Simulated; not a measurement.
# I6PdRb2, PBE +U: a self-consistent calculation at fixed positions

Program: an electronic-structure code (development build), plane waves with its own PAW datasets. The cell is strained, with displaced atoms. It was generated, and needn't be a real material.

## Input

Lengths are in Å, energies in eV and positions fractional. Keys for the starting density, mixing and convergence are left out.

```yaml
crystal:
  lattice:
    - [0.09951, 5.626327, 5.728919]
    - [5.733655, 0.280836, 5.547593]
    - [5.847651, 5.558997, 0.16684]
  atoms:
    - { symbol: I, position: [0.769587, 0.24193, 0.244011], spin: 0.0 }
    - { symbol: I, position: [0.241416, 0.753753, 0.235283], spin: 0.0 }
    - { symbol: I, position: [0.228708, 0.75533, 0.772736], spin: 0.0 }
    - { symbol: I, position: [0.765772, 0.246945, 0.751721], spin: 0.0 }
    - { symbol: I, position: [0.220073, 0.246445, 0.76305], spin: 0.0 }
    - { symbol: I, position: [0.744997, 0.773745, 0.248793], spin: 0.0 }
    - { symbol: Pd, position: [0.993668, 0.014787, 0.987863], spin: 1.0 }
    - { symbol: Rb, position: [0.249338, 0.252483, 0.236196], spin: 0.0 }
    - { symbol: Rb, position: [0.760163, 0.765197, 0.732205], spin: 0.0 }
kpoints:
  mp_grid: { grid: [3, 3, 3], shift: [0.0, 0.0, 0.0] }
magnetization:
  spin_polarized: true
scf:
  occupations: { method: fermi_dirac }
  lower_state_search: "off"
hamiltonian:
  pseudopotentials: { kind: paw }
  xc: pbe
  hubbard:
    projectors: all-electron-ortho-atomic
    sites: [{ species: Pd, l: d, u_eff: 1.92 }]
total_charge: 2
basis:
  ecutwfc: 420
```

## Result

- Free energy: -58601.3342 eV per cell, -6511.2594 eV per atom (its zero depends on the PAW datasets)
- Energy extrapolated to zero smearing: -58601.1908 eV per cell
- Valence electrons: 136
- k-points at the start of the run: 14
- Spin: collinear, with every site's spin moment under 0.01 μB

Electrons near each atom are the smooth valence density's integral over a sphere (radii in Å: I 1.40, Pd 1.40, Rb 1.40). The spheres may overlap, only waves up to 11 Å⁻¹ are summed, and the values aren't ionic charges.

| Atom | Electrons |
|---|---|
| I 1 | 14.92 |
| I 2 | 14.91 |
| I 3 | 14.93 |
| I 4 | 14.96 |
| I 5 | 14.96 |
| I 6 | 14.92 |
| Pd 7 | 17.35 |
| Rb 8 | 7.42 |
| Rb 9 | 7.42 |

Eigenvalues of the Hubbard occupation matrices (spin up; spin down):

- Pd 7 4d: 0.76 0.77 0.99 0.99 0.99; 0.76 0.77 0.99 0.99 0.99

Long-wave Fourier components of the smooth valence density, as its integral over the cell times exp(-iG·r), in electrons:

| h k l | d, Å | Re | Im |
|---|---|---|---|
| 1 1 1 | 6.656 | 22.3 | 0.45 |
| 1 0 0 | 6.501 | 25.1 | 0.86 |
| 0 0 1 | 6.385 | 21.5 | 1.06 |
| 0 1 0 | 6.214 | 21.0 | -1.65 |
| 0 1 1 | 5.738 | 30.5 | -1.39 |
| 1 1 0 | 5.546 | 30.6 | -1.28 |
| 1 0 1 | 5.441 | 30.2 | 1.06 |
| 1 1 2 | 4.026 | 0.48 | 2.83 |
| 2 1 1 | 4.013 | 0.95 | -2.84 |
| 1 0 -1 | 3.997 | 1.02 | -8.49 |
| 1 2 1 | 3.979 | 0.50 | 0.96 |
| 1 -1 0 | 3.875 | 0.04 | 6.81 |
| 0 1 -1 | 3.767 | -0.13 | -0.82 |
| 1 2 2 | 3.487 | 17.3 | 0.22 |

This state isn't known to be the ground state.
